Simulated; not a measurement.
# Nb5Pd4As4, PBE: a self-consistent calculation at fixed positions

Program: an electronic-structure code (development build), plane waves with its own PAW datasets. The cell is a known structure type with other elements put in, then strained and with its atoms displaced. It was generated, and needn't be a real material.

## Input

Lengths are in Å, energies in eV and positions fractional. Keys for the starting density, mixing and convergence are left out.

```yaml
crystal:
  lattice:
    - [0.020439, 0.020835, 3.659904]
    - [5.266295, -5.082002, 1.829392]
    - [5.356552, 5.192698, -1.771478]
  atoms:
    - { symbol: Nb, position: [0.994482, 0.030426, 0.979135] }
    - { symbol: Nb, position: [0.406308, 0.950785, 0.703491] }
    - { symbol: Nb, position: [0.245249, 0.315859, 0.9445] }
    - { symbol: Nb, position: [0.634261, 0.053596, 0.302805] }
    - { symbol: Nb, position: [0.671436, 0.707965, 0.058104] }
    - { symbol: Pd, position: [0.145788, 0.293027, 0.559002] }
    - { symbol: Pd, position: [0.454231, 0.470856, 0.333532] }
    - { symbol: Pd, position: [0.925806, 0.697144, 0.506496] }
    - { symbol: Pd, position: [0.514255, 0.521021, 0.672955] }
    - { symbol: As, position: [0.270419, 0.824716, 0.309921] }
    - { symbol: As, position: [0.110349, 0.689775, 0.802605] }
    - { symbol: As, position: [0.699261, 0.217485, 0.673623] }
    - { symbol: As, position: [0.89963, 0.284709, 0.187081] }
kpoints:
  mp_grid: { grid: [5, 3, 3], shift: [0.0, 0.0, 0.0] }
magnetization:
  spin_polarized: false
scf:
  occupations: { method: methfessel_paxton, width: 0.1057 }
  lower_state_search: "off"
hamiltonian:
  pseudopotentials: { kind: paw }
  xc: pbe
basis:
  ecutwfc: 420
```

## Result

- Free energy: -70076.6553 eV per cell, -5390.5119 eV per atom (its zero depends on the PAW datasets)
- Energy extrapolated to zero smearing: -70076.6549 eV per cell
- Valence electrons: 197
- k-points at the start of the run: 23
- Spin: not polarised

Electrons near each atom are the smooth valence density's integral over a sphere (radii in Å: Nb 1.40, Pd 1.40, As 1.40). The spheres may overlap, only waves up to 11 Å⁻¹ are summed, and the values aren't ionic charges.

| Atom | Electrons |
|---|---|
| Nb 1 | 11.70 |
| Nb 2 | 11.47 |
| Nb 3 | 11.50 |
| Nb 4 | 11.56 |
| Nb 5 | 11.29 |
| Pd 6 | 18.37 |
| Pd 7 | 17.57 |
| Pd 8 | 17.90 |
| Pd 9 | 18.26 |
| As 10 | 14.65 |
| As 11 | 15.12 |
| As 12 | 15.85 |
| As 13 | 14.76 |

Long-wave Fourier components of the smooth valence density, as its integral over the cell times exp(-iG·r), in electrons:

| h k l | d, Å | Re | Im |
|---|---|---|---|
| 0 0 1 | 7.471 | -23.9 | 8.25 |
| 0 1 0 | 7.315 | -16.2 | -4.92 |
| 0 1 1 | 5.310 | 15.7 | -7.05 |
| 0 1 -1 | 5.147 | 15.0 | 5.05 |
| 0 0 2 | 3.735 | -15.6 | -9.70 |
| 0 2 0 | 3.657 | -23.7 | 0.02 |
| 1 1 0 | 3.471 | 16.1 | 4.34 |
| 1 0 0 | 3.460 | -0.83 | -7.12 |
| 1 0 -1 | 3.448 | 2.31 | 1.26 |
| 1 1 -1 | 3.436 | 12.5 | -5.29 |
| 0 1 2 | 3.370 | -21.8 | 5.14 |
| 0 2 1 | 3.326 | 17.6 | -4.93 |
| 0 1 -2 | 3.285 | 18.5 | -4.14 |
| 0 2 -1 | 3.245 | -14.8 | 1.48 |

This state isn't known to be the ground state.
